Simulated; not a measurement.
# Br8Au2Cr2, PBEsol: a self-consistent calculation at fixed positions

Program: an electronic-structure code (development build), plane waves with its own PAW datasets. The cell is a known structure type with other elements put in, at an estimated volume. It was generated, and needn't be a real material.

## Input

Lengths are in Å, energies in eV and positions fractional. Keys for the starting density, mixing and convergence are left out.

```yaml
crystal:
  lattice:
    - [6.108828, 0.0, 6.032094]
    - [0.0, 5.901295, 0.0]
    - [-3.671899, 0.0, 6.032094]
  atoms:
    - { symbol: Br, position: [0.1183, 0.9835, 0.26] }
    - { symbol: Br, position: [0.3817, 0.4835, 0.24] }
    - { symbol: Br, position: [0.8817, 0.0165, 0.74] }
    - { symbol: Br, position: [0.6183, 0.5165, 0.76] }
    - { symbol: Br, position: [0.1691, 0.2949, 0.8728] }
    - { symbol: Br, position: [0.3309, 0.7949, 0.6272] }
    - { symbol: Br, position: [0.8309, 0.7051, 0.1272] }
    - { symbol: Br, position: [0.6691, 0.2051, 0.3728] }
    - { symbol: Au, position: [0.0, 0.0, 0.0] }
    - { symbol: Au, position: [0.5, 0.5, 0.5] }
    - { symbol: Cr, position: [0.0, 0.5, 0.5] }
    - { symbol: Cr, position: [0.5, 0.0, 0.0] }
kpoints:
  mp_grid: { grid: [2, 3, 3], shift: [0.5, 0.5, 0.0] }
magnetization:
  spin_polarized: false
scf:
  occupations: { method: fermi_dirac, width: 0.0472 }
  lower_state_search: "off"
hamiltonian:
  pseudopotentials: { kind: paw }
  xc: pbesol
basis:
  ecutwfc: 420
```

## Result

- Free energy: -54593.3801 eV per cell, -4549.4483 eV per atom (its zero depends on the PAW datasets)
- Energy extrapolated to zero smearing: -54593.1875 eV per cell
- Valence electrons: 122
- k-points at the start of the run: 6
- Spin: not polarised

Electrons near each atom are the smooth valence density's integral over a sphere (radii in Å: Br 1.40, Au 1.40, Cr 1.40). The spheres may overlap, only waves up to 11 Å⁻¹ are summed, and the values aren't ionic charges.

| Atom | Electrons |
|---|---|
| Br 1 | 6.18 |
| Br 2 | 6.18 |
| Br 3 | 6.18 |
| Br 4 | 6.18 |
| Br 5 | 6.17 |
| Br 6 | 6.17 |
| Br 7 | 6.17 |
| Br 8 | 6.17 |
| Au 9 | 18.35 |
| Au 10 | 18.35 |
| Cr 11 | 12.48 |
| Cr 12 | 12.48 |

Long-wave Fourier components of the smooth valence density, as its integral over the cell times exp(-iG·r), in electrons:

| h k l | d, Å | Re | Im |
|---|---|---|---|
| 1 0 1 | 6.032 | 14.1 | 0.00 |
| 1 1 0 | 4.820 | 19.4 | 0.00 |
| 1 -1 0 | 4.820 | 19.4 | 0.00 |
| 1 0 -1 | 4.793 | 14.5 | 0.00 |
| 0 1 1 | 4.477 | 47.5 | 0.00 |
| 0 1 -1 | 4.477 | 47.5 | 0.00 |
| 1 1 1 | 4.218 | -3.13 | 0.00 |
| 1 -1 1 | 4.218 | 3.13 | 0.00 |
| 2 0 0 | 4.177 | 43.0 | 0.00 |
| 1 1 -1 | 3.721 | -15.6 | 0.00 |
| 1 -1 -1 | 3.721 | 15.6 | 0.00 |
| 0 0 2 | 3.436 | 31.6 | 0.00 |
| 2 1 0 | 3.409 | -9.91 | 0.00 |
| 2 -1 0 | 3.409 | 9.91 | 0.00 |

This state isn't known to be the ground state.
